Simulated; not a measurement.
# F12Fe2Nb, PBE: a self-consistent calculation at fixed positions

Program: an electronic-structure code (development build), plane waves with its own PAW datasets. The cell is a crystal's, with a point defect. It was generated, and needn't be a real material.

## Input

Lengths are in Å, energies in eV and positions fractional. Keys for the starting density, mixing and convergence are left out.

```yaml
crystal:
  lattice:
    - [5.398781, 3.138234, -4.671357]
    - [-2.697581, 4.725047, 0.013896]
    - [2.695443, 1.587667, 4.679171]
  atoms:
    - { symbol: F, position: [0.041739, 0.208807, 0.314078] }
    - { symbol: F, position: [0.548656, 0.709205, 0.789148] }
    - { symbol: F, position: [0.250848, 0.595668, 0.505406] }
    - { symbol: F, position: [0.737604, 0.100113, 0.003681] }
    - { symbol: F, position: [0.448576, 0.211779, 0.733554] }
    - { symbol: F, position: [0.953599, 0.699668, 0.221943] }
    - { symbol: F, position: [0.454646, 0.276455, 0.18947] }
    - { symbol: F, position: [0.951548, 0.793835, 0.674777] }
    - { symbol: F, position: [0.253906, 0.925104, 0.996412] }
    - { symbol: F, position: [0.75929, 0.416317, 0.517765] }
    - { symbol: F, position: [0.048651, 0.300728, 0.783245] }
    - { symbol: F, position: [0.550087, 0.803595, 0.290397] }
    - { symbol: Fe, position: [0.004564, 0.005932, 0.002665] }
    - { symbol: Fe, position: [0.483995, 0.509091, 0.506252] }
    - { symbol: Nb, position: [0.512448, 0.005597, 0.998068] }
kpoints:
  mp_grid: { grid: [3, 4, 3], shift: [0.5, 0.5, 0.0] }
magnetization:
  spin_polarized: false
scf:
  occupations: { method: fermi_dirac }
  lower_state_search: "off"
hamiltonian:
  pseudopotentials: { kind: paw }
  xc: pbe
basis:
  ecutwfc: 420
```

## Result

- Free energy: -23206.2868 eV per cell, -1547.0858 eV per atom (its zero depends on the PAW datasets)
- Energy extrapolated to zero smearing: -23205.9619 eV per cell
- Valence electrons: 129
- k-points at the start of the run: 18
- Spin: not polarised

Electrons near each atom are the smooth valence density's integral over a sphere (radii in Å: F 0.96, Fe 1.40, Nb 1.40). The spheres may overlap, only waves up to 11 Å⁻¹ are summed, and the values aren't ionic charges.

| Atom | Electrons |
|---|---|
| F 1 | 6.48 |
| F 2 | 6.70 |
| F 3 | 6.55 |
| F 4 | 6.74 |
| F 5 | 6.73 |
| F 6 | 6.48 |
| F 7 | 6.72 |
| F 8 | 6.45 |
| F 9 | 6.68 |
| F 10 | 6.49 |
| F 11 | 6.49 |
| F 12 | 6.70 |
| Fe 13 | 15.15 |
| Fe 14 | 15.48 |
| Nb 15 | 12.00 |

Long-wave Fourier components of the smooth valence density, as its integral over the cell times exp(-iG·r), in electrons:

| h k l | d, Å | Re | Im |
|---|---|---|---|
| 1 0 0 | 7.787 | -10.8 | -0.82 |
| 0 0 1 | 5.620 | 8.38 | 1.60 |
| 0 1 0 | 5.441 | 10.0 | -0.81 |
| 1 0 -1 | 4.676 | 11.4 | 2.28 |
| 1 1 0 | 4.471 | 14.1 | 0.19 |
| 1 -1 0 | 4.449 | 16.0 | 1.55 |
| 1 0 1 | 4.447 | 12.6 | -0.69 |
| 0 1 1 | 3.929 | 51.2 | -7.26 |
| 2 0 0 | 3.894 | 48.6 | 0.79 |
| 0 1 -1 | 3.890 | 49.1 | -2.44 |
| 1 -1 -1 | 3.555 | -8.42 | -4.69 |
| 1 1 -1 | 3.538 | -9.57 | -0.59 |
| 1 1 1 | 3.462 | -7.40 | 1.60 |
| 1 -1 1 | 3.425 | -8.52 | -2.14 |

This state isn't known to be the ground state.
